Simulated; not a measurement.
# In2Rb2Se4, PBE: a self-consistent calculation at fixed positions

Program: an electronic-structure code (development build), plane waves with its own PAW datasets. The cell is disordered. It was generated, and needn't be a real material.

## Input

Lengths are in Å, energies in eV and positions fractional. Keys for the starting density, mixing and convergence are left out.

```yaml
crystal:
  lattice:
    - [6.793532, 0.606236, 1.06918]
    - [1.447354, 5.897691, 0.098579]
    - [-0.764034, -0.53971, 6.745878]
  atoms:
    - { symbol: In, position: [0.115953, 0.889379, 0.64242] }
    - { symbol: In, position: [0.740139, 0.659664, 0.009343] }
    - { symbol: Rb, position: [0.039143, 0.3859, 0.388067] }
    - { symbol: Rb, position: [0.608308, 0.00363, 0.493973] }
    - { symbol: Se, position: [0.177447, 0.553627, 0.930417] }
    - { symbol: Se, position: [0.899674, 0.04386, 0.038404] }
    - { symbol: Se, position: [0.482405, 0.433533, 0.189359] }
    - { symbol: Se, position: [0.511477, 0.555127, 0.69202] }
kpoints:
  mp_grid: { grid: [3, 3, 3], shift: [0.5, 0.0, 0.0] }
magnetization:
  spin_polarized: false
scf:
  occupations: { method: fermi_dirac }
  lower_state_search: "off"
hamiltonian:
  pseudopotentials: { kind: paw }
  xc: pbe
basis:
  ecutwfc: 420
```

## Result

- Free energy: -39608.6787 eV per cell, -4951.0848 eV per atom (its zero depends on the PAW datasets)
- Energy extrapolated to zero smearing: -39608.6082 eV per cell
- Valence electrons: 108
- k-points at the start of the run: 14
- Spin: not polarised

Electrons near each atom are the smooth valence density's integral over a sphere (radii in Å: In 1.40, Rb 1.40, Se 1.40). The spheres may overlap, only waves up to 11 Å⁻¹ are summed, and the values aren't ionic charges.

| Atom | Electrons |
|---|---|
| In 1 | 11.35 |
| In 2 | 11.31 |
| Rb 3 | 7.46 |
| Rb 4 | 7.47 |
| Se 5 | 14.81 |
| Se 6 | 14.81 |
| Se 7 | 14.81 |
| Se 8 | 14.89 |

Long-wave Fourier components of the smooth valence density, as the integral over the cell of the density times exp(-iG·r), in electrons:

| h k l | d, Å | Re | Im |
|---|---|---|---|
| 0 0 1 | 6.769 | 19.0 | 5.92 |
| 1 0 0 | 6.520 | -1.75 | 1.57 |
| 0 1 0 | 5.718 | -22.0 | 11.2 |
| 1 1 0 | 5.229 | 27.4 | 14.7 |
| 1 0 1 | 4.864 | 20.6 | 9.39 |
| 0 1 -1 | 4.613 | 7.46 | 4.16 |
| 1 0 -1 | 4.544 | 1.13 | 5.35 |
| 1 1 -1 | 4.223 | -0.14 | 4.79 |
| 0 1 1 | 4.158 | -29.3 | 4.04 |
| 1 1 1 | 4.058 | 9.78 | 21.2 |
| 1 -1 0 | 3.736 | 24.4 | 12.4 |
| 1 -1 1 | 3.431 | 13.3 | 6.39 |
| 0 0 2 | 3.384 | 12.6 | -16.4 |
| 2 1 0 | 3.341 | 3.95 | -3.15 |

This state isn't known to be the ground state.
